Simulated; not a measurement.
# La2B2Al4Ru4, a composed functional: a self-consistent calculation at fixed positions

Program: an electronic-structure code (development build), plane waves with its own PAW datasets. The cell is strained, with displaced atoms. It was generated, and needn't be a real material.

## Input

Lengths are in Å, energies in eV and positions fractional. Keys for the starting density, mixing and convergence are left out.

```yaml
crystal:
  lattice:
    - [4.206618, -0.087212, -5.690963]
    - [-0.041602, 4.245309, 0.033921]
    - [4.255945, 0.004007, 5.727648]
  atoms:
    - { symbol: La, position: [0.25148, 0.012814, 0.755527] }
    - { symbol: La, position: [0.758816, 0.977829, 0.265459] }
    - { symbol: B, position: [0.01912, 0.995771, 0.028506] }
    - { symbol: B, position: [0.501649, 0.989748, 0.506852] }
    - { symbol: Al, position: [0.109685, 0.494575, 0.382315] }
    - { symbol: Al, position: [0.627785, 0.506603, 0.866124] }
    - { symbol: Al, position: [0.36368, 0.486685, 0.117994] }
    - { symbol: Al, position: [0.852397, 0.490447, 0.61057] }
    - { symbol: Ru, position: [0.989718, 0.499473, 0.999113] }
    - { symbol: Ru, position: [0.521464, 0.522482, 0.515632] }
    - { symbol: Ru, position: [0.240263, 0.026734, 0.219865] }
    - { symbol: Ru, position: [0.735096, 0.996317, 0.73326] }
kpoints:
  mp_grid: { grid: [3, 4, 3], shift: [0.5, 0.0, 0.5] }
magnetization:
  spin_polarized: false
scf:
  occupations: { method: fermi_dirac }
  lower_state_search: "off"
hamiltonian:
  pseudopotentials: { kind: paw }
  xc: { exchange: r2scan, correlation: pbe }
basis:
  ecutwfc: 500
```

## Result

- Free energy: -38568.3910 eV per cell, -3214.0326 eV per atom (its zero depends on the PAW datasets)
- Energy extrapolated to zero smearing: -38568.3139 eV per cell
- Valence electrons: 104
- k-points at the start of the run: 19
- Spin: not polarised

Electrons near each atom are the smooth valence density's integral over a sphere (radii in Å: La 1.40, B 1.15, Al 1.40, Ru 1.40). The spheres may overlap, only waves up to 11 Å⁻¹ are summed, and the values aren't ionic charges.

| Atom | Electrons |
|---|---|
| La 1 | 8.18 |
| La 2 | 8.20 |
| B 3 | 3.54 |
| B 4 | 3.21 |
| Al 5 | 2.18 |
| Al 6 | 2.54 |
| Al 7 | 2.41 |
| Al 8 | 2.66 |
| Ru 9 | 15.42 |
| Ru 10 | 15.60 |
| Ru 11 | 15.69 |
| Ru 12 | 15.54 |

Long-wave Fourier components of the smooth valence density, as its integral over the cell times exp(-iG·r), in electrons:

| h k l | d, Å | Re | Im |
|---|---|---|---|
| 0 0 1 | 6.827 | 0.47 | 1.47 |
| 1 0 0 | 6.769 | 0.07 | 2.88 |
| 1 0 -1 | 5.709 | 44.1 | -1.99 |
| 0 1 0 | 4.244 | 11.1 | 0.27 |
| 1 0 1 | 4.231 | 11.4 | -10.2 |
| 1 -1 0 | 3.638 | 3.29 | -0.73 |
| 0 1 -1 | 3.615 | 1.75 | -1.00 |
| 0 1 1 | 3.594 | -0.69 | -3.26 |
| 1 1 0 | 3.556 | -3.89 | -4.31 |
| 1 0 -2 | 3.482 | 2.74 | -0.45 |
| 2 0 -1 | 3.459 | -1.88 | 3.35 |
| 1 -1 -1 | 3.433 | -6.24 | -1.73 |
| 0 0 2 | 3.413 | -5.37 | -7.81 |
| 2 0 0 | 3.385 | -6.79 | -4.66 |

This state isn't known to be the ground state.
